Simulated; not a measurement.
# IrLa2In8, r2SCAN: a self-consistent calculation at fixed positions

Program: an electronic-structure code (development build), plane waves with its own PAW datasets. The cell is strained, with displaced atoms. It was generated, and needn't be a real material.

## Input

Lengths are in Å, energies in eV and positions fractional. Keys for the starting density, mixing and convergence are left out.

```yaml
crystal:
  lattice:
    - [4.722359, -0.01809, 0.008609]
    - [-0.01809, 4.630027, 0.00898]
    - [0.022524, 0.023493, 12.193538]
  atoms:
    - { symbol: Ir, position: [0.022762, 0.021238, 0.50495] }
    - { symbol: La, position: [0.988968, 0.91342, 0.796612] }
    - { symbol: La, position: [0.047863, 0.966968, 0.182027] }
    - { symbol: In, position: [0.477436, 0.968179, 0.990011] }
    - { symbol: In, position: [0.01299, 0.526286, 6.2e-05] }
    - { symbol: In, position: [0.010288, 0.513912, 0.606682] }
    - { symbol: In, position: [0.518065, 0.012052, 0.600707] }
    - { symbol: In, position: [0.982316, 0.489894, 0.374923] }
    - { symbol: In, position: [0.536359, 0.998741, 0.379148] }
    - { symbol: In, position: [0.449445, 0.525869, 0.793756] }
    - { symbol: In, position: [0.504504, 0.468784, 0.201894] }
kpoints:
  mp_grid: { grid: [4, 4, 2], shift: [0.0, 0.0, 0.0] }
magnetization:
  spin_polarized: false
scf:
  occupations: { method: fermi_dirac }
  lower_state_search: "off"
hamiltonian:
  pseudopotentials: { kind: paw }
  xc: r2scan
basis:
  ecutwfc: 500
```

## Result

- Free energy: -69376.5471 eV per cell, -6306.9588 eV per atom (its zero depends on the PAW datasets)
- Energy extrapolated to zero smearing: -69376.4739 eV per cell
- Valence electrons: 143
- k-points at the start of the run: 20
- Spin: not polarised

Electrons near each atom are the smooth valence density's integral over a sphere (radii in Å: Ir 1.40, La 1.40, In 1.40). The spheres may overlap, only waves up to 11 Å⁻¹ are summed, and the values aren't ionic charges.

| Atom | Electrons |
|---|---|
| Ir 1 | 16.18 |
| La 2 | 8.35 |
| La 3 | 8.31 |
| In 4 | 11.49 |
| In 5 | 11.52 |
| In 6 | 11.68 |
| In 7 | 11.65 |
| In 8 | 11.57 |
| In 9 | 11.57 |
| In 10 | 11.56 |
| In 11 | 11.51 |

Long-wave Fourier components of the smooth valence density, as its integral over the cell times exp(-iG·r), in electrons:

| h k l | d, Å | Re | Im |
|---|---|---|---|
| 0 0 1 | 12.193 | -14.9 | -0.41 |
| 0 0 2 | 6.097 | 12.4 | -0.95 |
| 1 0 0 | 4.722 | 7.81 | -4.82 |
| 0 1 0 | 4.630 | 6.25 | 6.11 |
| 1 0 1 | 4.409 | -10.7 | -3.71 |
| 1 0 -1 | 4.398 | -17.0 | -5.27 |
| 0 1 1 | 4.334 | -20.7 | 7.30 |
| 0 1 -1 | 4.323 | -8.93 | 6.69 |
| 0 0 3 | 4.064 | 1.05 | 3.79 |
| 1 0 2 | 3.740 | 15.2 | -2.67 |
| 1 0 -2 | 3.727 | 20.0 | 1.68 |
| 0 1 2 | 3.694 | 18.1 | -1.88 |
| 0 1 -2 | 3.680 | 22.3 | -0.79 |
| 1 -1 0 | 3.319 | -14.7 | -1.08 |

This state isn't known to be the ground state.
